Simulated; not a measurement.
# N2Ho, r2SCAN: a self-consistent calculation at fixed positions

Program: an electronic-structure code (development build), plane waves with its own PAW datasets. The cell is a known structure type with other elements put in, then strained and with its atoms displaced. It was generated, and needn't be a real material.

## Input

Lengths are in Å, energies in eV and positions fractional. Keys for the starting density, mixing and convergence are left out.

```yaml
crystal:
  lattice:
    - [-0.008187, 2.701282, 2.747056]
    - [2.716647, -0.01073, 2.749599]
    - [2.662076, 2.649253, 0.043841]
  atoms:
    - { symbol: "N", position: [0.345658, 0.27291, 0.146564] }
    - { symbol: "N", position: [0.756072, 0.758477, 0.695668] }
    - { symbol: Ho, position: [0.008244, 0.922946, 0.03446] }
kpoints:
  mp_grid: { grid: [6, 6, 6], shift: [0.5, 0.0, 0.0] }
magnetization:
  spin_polarized: false
scf:
  occupations: { method: fermi_dirac, width: 0.1448 }
  lower_state_search: standard
hamiltonian:
  pseudopotentials: { kind: paw }
  xc: r2scan
basis:
  ecutwfc: 500
```

## Result

- Free energy: -12096.7103 eV per cell, -4032.2368 eV per atom (its zero depends on the PAW datasets)
- Energy extrapolated to zero smearing: -12096.5174 eV per cell
- Valence electrons: 31
- k-points at the start of the run: 108
- Spin: not polarised

Electrons near each atom are the smooth valence density's integral over a sphere (radii in Å: N 1.02, Ho 1.40). The spheres may overlap, only waves up to 11 Å⁻¹ are summed, and the values aren't ionic charges.

| Atom | Electrons |
|---|---|
| N 1 | 4.67 |
| N 2 | 4.67 |
| Ho 3 | 19.42 |

Long-wave Fourier components of the smooth valence density, as its integral over the cell times exp(-iG·r), in electrons:

| h k l | d, Å | Re | Im |
|---|---|---|---|
| 0 1 0 | 3.144 | 12.0 | 6.55 |
| 1 0 0 | 3.140 | 12.0 | -0.09 |
| 1 1 1 | 3.126 | 14.8 | 3.07 |
| 0 0 1 | 3.060 | 14.3 | -2.47 |
| 1 1 0 | 2.726 | 6.02 | 7.75 |
| 0 1 1 | 2.693 | 6.41 | 0.94 |
| 1 0 1 | 2.680 | 6.02 | -4.38 |
| 1 2 1 | 1.933 | 10.5 | 5.64 |
| 2 1 1 | 1.926 | 12.0 | 0.63 |
| 1 -1 0 | 1.922 | 11.1 | -5.25 |
| 1 0 -1 | 1.899 | 10.8 | -1.03 |
| 0 1 -1 | 1.896 | 9.60 | 3.52 |
| 1 1 2 | 1.877 | 11.5 | 1.92 |
| 2 2 1 | 1.651 | 4.39 | 4.69 |

This state isn't known to be the ground state.
